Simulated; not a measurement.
# Ta12Se2, a composed functional: a self-consistent calculation at fixed positions

Program: an electronic-structure code (development build), plane waves with its own PAW datasets. The cell is a known structure type with other elements put in, at an estimated volume. It was generated, and needn't be a real material.

## Input

Lengths are in Å, energies in eV and positions fractional. Keys for the starting density, mixing and convergence are left out.

```yaml
crystal:
  lattice:
    - [5.270838, 0.0, 0.0]
    - [-1.105247, 4.054434, -6.276339]
    - [-2.47653, 3.368008, 6.276339]
  atoms:
    - { symbol: Ta, position: [0.9972, 0.7033, 0.6281] }
    - { symbol: Ta, position: [0.0028, 0.2967, 0.3719] }
    - { symbol: Se, position: [0.926, 0.418, 0.704] }
    - { symbol: Se, position: [0.074, 0.582, 0.296] }
    - { symbol: Ta, position: [0.1491, 0.1487, 0.7205] }
    - { symbol: Ta, position: [0.8509, 0.8513, 0.2795] }
    - { symbol: Ta, position: [0.2287, 0.6921, 0.0648] }
    - { symbol: Ta, position: [0.7713, 0.3079, 0.9352] }
    - { symbol: Ta, position: [0.5, 0.0, 0.0] }
    - { symbol: Ta, position: [0.4427, 0.4108, 0.2238] }
    - { symbol: Ta, position: [0.5573, 0.5892, 0.7762] }
    - { symbol: Ta, position: [0.0, 0.0, 0.0] }
    - { symbol: Ta, position: [0.4727, 0.138, 0.4254] }
    - { symbol: Ta, position: [0.5273, 0.862, 0.5746] }
kpoints:
  mp_grid: { grid: [4, 3, 3], shift: [0.0, 0.0, 0.5] }
magnetization:
  spin_polarized: false
scf:
  occupations: { method: fermi_dirac }
  lower_state_search: "off"
hamiltonian:
  pseudopotentials: { kind: paw }
  xc: { exchange: r2scan, correlation: pbesol }
basis:
  ecutwfc: 500
```

## Result

- Free energy: -130446.9368 eV per cell, -9317.6383 eV per atom (its zero depends on the PAW datasets)
- Energy extrapolated to zero smearing: -130446.8145 eV per cell
- Valence electrons: 188
- k-points at the start of the run: 19
- Spin: not polarised

Electrons near each atom are the smooth valence density's integral over a sphere (radii in Å: Ta 1.40, Se 1.40). The spheres may overlap, only waves up to 11 Å⁻¹ are summed, and the values aren't ionic charges.

| Atom | Electrons |
|---|---|
| Ta 1 | 11.52 |
| Ta 2 | 11.52 |
| Se 3 | 16.06 |
| Se 4 | 16.06 |
| Ta 5 | 11.18 |
| Ta 6 | 11.18 |
| Ta 7 | 11.44 |
| Ta 8 | 11.44 |
| Ta 9 | 11.51 |
| Ta 10 | 11.14 |
| Ta 11 | 11.14 |
| Ta 12 | 11.53 |
| Ta 13 | 11.25 |
| Ta 14 | 11.25 |

Long-wave Fourier components of the smooth valence density, as its integral over the cell times exp(-iG·r), in electrons:

| h k l | d, Å | Re | Im |
|---|---|---|---|
| 0 1 0 | 6.540 | -8.36 | 0.00 |
| 0 1 -1 | 6.276 | 3.47 | 0.00 |
| 0 0 1 | 6.235 | -1.29 | 0.00 |
| 1 0 -1 | 4.902 | 6.40 | 0.00 |
| 1 0 0 | 4.712 | 20.1 | 0.00 |
| 1 -1 0 | 4.590 | -22.1 | 0.00 |
| 1 1 -1 | 4.009 | -9.91 | 0.00 |
| 0 2 -1 | 3.732 | 10.6 | 0.00 |
| 0 1 1 | 3.706 | 11.7 | 0.00 |
| 1 -1 1 | 3.566 | 4.51 | 0.00 |
| 0 1 -2 | 3.561 | 17.5 | 0.00 |
| 1 1 -2 | 3.399 | 8.83 | 0.00 |
| 1 1 0 | 3.345 | -11.2 | 0.00 |
| 1 0 -2 | 3.340 | -11.4 | 0.00 |

This state isn't known to be the ground state.
